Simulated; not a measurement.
# P2Sr2Ag2, r2SCAN with spin-orbit coupling: a self-consistent calculation at fixed positions

Program: an electronic-structure code (development build), plane waves with its own PAW datasets. The cell matches entry 7209350 of the Crystallography Open Database, at 1.023 times its volume per atom.

## Input

Lengths are in Å, energies in eV and positions fractional. Keys for the starting density, mixing and convergence are left out.

```yaml
crystal:
  lattice:
    - [4.443169, 0.0, 0.0]
    - [-2.221584, 3.847901, 0.0]
    - [0.0, 0.0, 8.293781]
  atoms:
    - { symbol: P, position: [0.3333, 0.6667, 0.25] }
    - { symbol: P, position: [0.6666, 0.3333, 0.75] }
    - { symbol: Sr, position: [0.0, 0.0, 0.0] }
    - { symbol: Sr, position: [0.0, 0.0, 0.5] }
    - { symbol: Ag, position: [0.3333, 0.6667, 0.75] }
    - { symbol: Ag, position: [0.6666, 0.3333, 0.25] }
kpoints:
  mp_grid: { grid: [5, 5, 2], shift: [0.0, 0.0, 0.0] }
magnetization:
  noncollinear: true
  spin_orbit: true
scf:
  occupations: { method: fermi_dirac }
hamiltonian:
  pseudopotentials: { kind: paw_fr }
  xc: r2scan
basis:
  ecutwfc: 500
```

## Result

- Free energy: -23817.2061 eV per cell, -3969.5343 eV per atom (its zero depends on the PAW datasets)
- Energy extrapolated to zero smearing: -23817.2036 eV per cell
- Valence electrons: 68
- k-points at the start of the run: 18
- Spin: spinor wavefunctions, with every site's spin moment under 0.01 μB

Electrons near each atom are the smooth valence density's integral over a sphere (radii in Å: P 1.39, Sr 1.40, Ag 1.40). The spheres may overlap, only waves up to 11 Å⁻¹ are summed, and the values aren't ionic charges.

| Atom | Electrons |
|---|---|
| P 1 | 4.52 |
| P 2 | 4.52 |
| Sr 3 | 8.01 |
| Sr 4 | 8.01 |
| Ag 5 | 18.20 |
| Ag 6 | 18.20 |

Long-wave Fourier components of the smooth valence density, as its integral over the cell times exp(-iG·r), in electrons:

| h k l | d, Å | Re | Im |
|---|---|---|---|
| 0 0 2 | 4.147 | -23.9 | 0.00 |
| 0 1 0 | 3.848 | -5.66 | 0.00 |
| 1 0 0 | 3.848 | -5.67 | -0.01 |
| 1 -1 0 | 3.848 | -5.67 | -0.01 |
| 0 1 1 | 3.490 | -19.9 | 0.00 |
| 0 1 -1 | 3.490 | 19.9 | 0.00 |
| 1 0 1 | 3.490 | 19.9 | 0.01 |
| 1 0 -1 | 3.490 | -19.9 | -0.01 |
| 1 -1 1 | 3.490 | -19.9 | -0.01 |
| 1 -1 -1 | 3.490 | 19.9 | 0.01 |
| 0 1 2 | 2.821 | 22.1 | 0.00 |
| 0 1 -2 | 2.821 | 22.1 | 0.00 |
| 1 -1 2 | 2.821 | 22.1 | 0.00 |
| 1 -1 -2 | 2.821 | 22.1 | 0.00 |

This state isn't known to be the ground state.
